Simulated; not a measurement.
# Ba4H4Br4, r2SCAN: a self-consistent calculation at fixed positions

Program: an electronic-structure code (development build), plane waves with its own PAW datasets. The cell is strained, with displaced atoms. It was generated, and needn't be a real material.

## Input

Lengths are in Å, energies in eV and positions fractional. Keys for the starting density, mixing and convergence are left out.

```yaml
crystal:
  lattice:
    - [8.879276, 0.065392, -0.066669]
    - [0.032696, 4.44649, -0.039595]
    - [-0.054253, -0.064442, 7.349463]
  atoms:
    - { symbol: Ba, position: [0.000826, 0.507099, 0.167654] }
    - { symbol: Ba, position: [0.501057, 0.4883, 0.179804] }
    - { symbol: Ba, position: [0.244721, 0.000782, 0.820603] }
    - { symbol: Ba, position: [0.74264, 0.996994, 0.819652] }
    - { symbol: H, position: [0.997304, 0.006209, 0.986785] }
    - { symbol: H, position: [0.492833, 0.001121, 0.996492] }
    - { symbol: H, position: [0.263172, 0.499222, 0.990395] }
    - { symbol: H, position: [0.755166, 0.490241, 0.006149] }
    - { symbol: Br, position: [0.01061, 0.51256, 0.673094] }
    - { symbol: Br, position: [0.496086, 0.49699, 0.667851] }
    - { symbol: Br, position: [0.24262, 0.998467, 0.326792] }
    - { symbol: Br, position: [0.754434, 0.006279, 0.342173] }
kpoints:
  mp_grid: { grid: [2, 4, 3], shift: [0.5, 0.0, 0.5] }
magnetization:
  spin_polarized: false
scf:
  occupations: { method: fermi_dirac, width: 0.0249 }
  lower_state_search: "off"
hamiltonian:
  pseudopotentials: { kind: paw }
  xc: r2scan
basis:
  ecutwfc: 500
```

## Result

- Free energy: -35112.6675 eV per cell, -2926.0556 eV per atom (its zero depends on the PAW datasets)
- Energy extrapolated to zero smearing: -35112.6675 eV per cell
- Valence electrons: 72
- k-points at the start of the run: 12
- Spin: not polarised

Electrons near each atom are the smooth valence density's integral over a sphere (radii in Å: Ba 1.40, H 0.66, Br 1.40). The spheres may overlap, only waves up to 11 Å⁻¹ are summed, and the values aren't ionic charges.

| Atom | Electrons |
|---|---|
| Ba 1 | 7.36 |
| Ba 2 | 7.35 |
| Ba 3 | 7.37 |
| Ba 4 | 7.35 |
| H 5 | 0.68 |
| H 6 | 0.68 |
| H 7 | 0.68 |
| H 8 | 0.68 |
| Br 9 | 6.15 |
| Br 10 | 6.15 |
| Br 11 | 6.14 |
| Br 12 | 6.14 |

Long-wave Fourier components of the smooth valence density, as the integral over the cell of the density times exp(-iG·r), in electrons:

| h k l | d, Å | Re | Im |
|---|---|---|---|
| 1 0 0 | 8.878 | 0.31 | -0.62 |
| 0 0 1 | 7.348 | 6.33 | 0.63 |
| 1 0 -1 | 5.702 | 0.04 | -0.25 |
| 1 0 1 | 5.620 | 0.63 | -0.36 |
| 0 1 0 | 4.446 | 0.04 | -0.05 |
| 2 0 0 | 4.439 | 0.02 | -1.29 |
| 1 1 0 | 3.998 | 0.49 | 1.35 |
| 1 -1 0 | 3.952 | 0.15 | -0.64 |
| 0 1 -1 | 3.833 | -0.03 | -3.43 |
| 2 0 -1 | 3.824 | -0.17 | 3.29 |
| 2 0 1 | 3.775 | 1.32 | -2.88 |
| 0 1 1 | 3.775 | -1.06 | 3.02 |
| 0 0 2 | 3.674 | -15.7 | 0.05 |
| 1 1 -1 | 3.546 | -0.20 | 0.18 |

This state isn't known to be the ground state.
